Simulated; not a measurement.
# Se8Ho4N2Cs2, PBE: a self-consistent calculation at fixed positions

Program: an electronic-structure code (development build), plane waves with its own PAW datasets. The cell is a known structure type with other elements put in, then strained and with its atoms displaced. It was generated, and needn't be a real material.

## Input

Lengths are in Å, energies in eV and positions fractional. Keys for the starting density, mixing and convergence are left out.

```yaml
crystal:
  lattice:
    - [4.180472, -0.036494, 0.025821]
    - [2.15361, -7.064145, 0.036778]
    - [-0.089106, 0.047428, -14.031602]
  atoms:
    - { symbol: Se, position: [0.256158, 0.491711, 0.394114] }
    - { symbol: Se, position: [0.744324, 0.515041, 0.894761] }
    - { symbol: Se, position: [0.726486, 0.519819, 0.608769] }
    - { symbol: Se, position: [0.249474, 0.483771, 0.10821] }
    - { symbol: Ho, position: [0.386705, 0.259101, 0.938479] }
    - { symbol: Ho, position: [0.63807, 0.722647, 0.439945] }
    - { symbol: Ho, position: [0.656642, 0.733779, 0.058697] }
    - { symbol: Ho, position: [0.381637, 0.269714, 0.556663] }
    - { symbol: "N", position: [0.833336, 0.339644, 0.751629] }
    - { symbol: "N", position: [0.164094, 0.665702, 0.257569] }
    - { symbol: Se, position: [0.40996, 0.161403, 0.751547] }
    - { symbol: Se, position: [0.584416, 0.831754, 0.244983] }
    - { symbol: Cs, position: [0.100287, 0.796407, 0.746162] }
    - { symbol: Cs, position: [0.900579, 0.215904, 0.24245] }
    - { symbol: Se, position: [0.011647, 0.014078, 0.001523] }
    - { symbol: Se, position: [0.002134, 0.990915, 0.505401] }
kpoints:
  mp_grid: { grid: [5, 3, 2], shift: [0.5, 0.5, 0.5] }
magnetization:
  spin_polarized: false
scf:
  occupations: { method: fermi_dirac }
  lower_state_search: "off"
hamiltonian:
  pseudopotentials: { kind: paw }
  xc: pbe
basis:
  ecutwfc: 420
```

## Result

- Free energy: -101142.4705 eV per cell, -6321.4044 eV per atom (its zero depends on the PAW datasets)
- Energy extrapolated to zero smearing: -101141.1042 eV per cell
- Valence electrons: 240
- k-points at the start of the run: 15
- Spin: not polarised

Electrons near each atom are the smooth valence density's integral over a sphere (radii in Å: Se 1.40, Ho 1.40, N 1.02, Cs 1.40). The spheres may overlap, only waves up to 11 Å⁻¹ are summed, and the values aren't ionic charges.

| Atom | Electrons |
|---|---|
| Se 1 | 15.14 |
| Se 2 | 15.06 |
| Se 3 | 15.07 |
| Se 4 | 15.06 |
| Ho 5 | 18.97 |
| Ho 6 | 18.99 |
| Ho 7 | 18.99 |
| Ho 8 | 18.94 |
| N 9 | 4.30 |
| N 10 | 4.32 |
| Se 11 | 14.97 |
| Se 12 | 14.97 |
| Cs 13 | 6.71 |
| Cs 14 | 6.71 |
| Se 15 | 15.10 |
| Se 16 | 15.07 |

Long-wave Fourier components of the smooth valence density, as its integral over the cell times exp(-iG·r), in electrons:

| h k l | d, Å | Re | Im |
|---|---|---|---|
| 0 0 1 | 14.031 | 0.58 | 0.33 |
| 0 1 0 | 7.045 | -24.1 | 0.57 |
| 0 0 2 | 7.015 | 45.7 | -1.61 |
| 0 1 -1 | 6.313 | -40.2 | -5.10 |
| 0 1 1 | 6.279 | 45.5 | -1.13 |
| 0 1 -2 | 4.987 | -3.98 | 1.20 |
| 0 1 2 | 4.955 | -2.05 | -2.56 |
| 0 0 3 | 4.677 | -2.27 | 0.75 |
| 1 1 0 | 4.027 | -29.4 | 0.51 |
| 1 0 0 | 3.988 | -30.1 | 2.61 |
| 0 1 -3 | 3.908 | -32.8 | -0.46 |
| 1 1 -1 | 3.885 | -7.83 | -3.99 |
| 0 1 3 | 3.885 | 32.2 | 2.79 |
| 1 1 1 | 3.856 | -1.32 | 0.01 |

This state isn't known to be the ground state.
